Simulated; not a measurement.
# Nb2O6Ba2, r2SCAN: a self-consistent calculation at fixed positions

Program: an electronic-structure code (development build), plane waves with its own PAW datasets. The cell is a known structure type with other elements put in, at an estimated volume. It was generated, and needn't be a real material.

## Input

Lengths are in Å, energies in eV and positions fractional. Keys for the starting density, mixing and convergence are left out.

```yaml
crystal:
  lattice:
    - [0.0, 4.11794899, 4.11794899]
    - [4.11794899, 0.0, 4.11794899]
    - [4.11794899, 4.11794899, 0.0]
  atoms:
    - { symbol: Nb, position: [0.0, 0.0, 0.0], spin: 1.0 }
    - { symbol: Nb, position: [0.5, 0.5, 0.5], spin: 1.0 }
    - { symbol: O, position: [0.75, 0.25, 0.25] }
    - { symbol: O, position: [0.25, 0.75, 0.75] }
    - { symbol: O, position: [0.25, 0.75, 0.25] }
    - { symbol: O, position: [0.75, 0.25, 0.75] }
    - { symbol: O, position: [0.25, 0.25, 0.75] }
    - { symbol: O, position: [0.75, 0.75, 0.25] }
    - { symbol: Ba, position: [0.25, 0.25, 0.25] }
    - { symbol: Ba, position: [0.75, 0.75, 0.75] }
kpoints:
  mp_grid: { grid: [4, 4, 4], shift: [0.0, 0.0, 0.0] }
magnetization:
  spin_polarized: true
scf:
  occupations: { method: fermi_dirac, width: 0.0572 }
hamiltonian:
  pseudopotentials: { kind: paw }
  xc: r2scan
basis:
  ecutwfc: 500
```

## Result

- Free energy: -24483.2363 eV per cell, -2448.3236 eV per atom (its zero depends on the PAW datasets)
- Energy extrapolated to zero smearing: -24483.2242 eV per cell
- Valence electrons: 82
- k-points at the start of the run: 8
- Spin: collinear, with every site's spin moment under 0.01 μB

Electrons near each atom are the smooth valence density's integral over a sphere (radii in Å: Nb 1.40, O 0.95, Ba 1.40). The spheres may overlap, only waves up to 11 Å⁻¹ are summed, and the values aren't ionic charges.

| Atom | Electrons |
|---|---|
| Nb 1 | 11.74 |
| Nb 2 | 11.74 |
| O 3 | 5.76 |
| O 4 | 5.76 |
| O 5 | 5.76 |
| O 6 | 5.76 |
| O 7 | 5.76 |
| O 8 | 5.76 |
| Ba 9 | 7.39 |
| Ba 10 | 7.39 |

Long-wave Fourier components of the smooth valence density, as its integral over the cell times exp(-iG·r), in electrons:

| h k l | d, Å | Re | Im |
|---|---|---|---|
| 0 1 1 | 4.118 | 17.2 | 0.00 |
| 1 0 1 | 4.118 | 17.2 | 0.00 |
| 1 1 0 | 4.118 | 17.2 | 0.00 |
| 0 1 -1 | 2.912 | 10.5 | 0.00 |
| 1 0 -1 | 2.912 | 10.5 | 0.00 |
| 1 1 2 | 2.912 | 10.5 | 0.00 |
| 1 2 1 | 2.912 | 10.5 | 0.00 |
| 1 -1 0 | 2.912 | 10.5 | 0.00 |
| 2 1 1 | 2.912 | 10.5 | 0.00 |
| 0 0 2 | 2.377 | -16.5 | 0.00 |
| 0 2 0 | 2.377 | -16.5 | 0.00 |
| 2 0 0 | 2.377 | -16.5 | 0.00 |
| 2 2 2 | 2.377 | -16.5 | 0.00 |
| 0 2 2 | 2.059 | 29.0 | 0.00 |

This state isn't known to be the ground state.
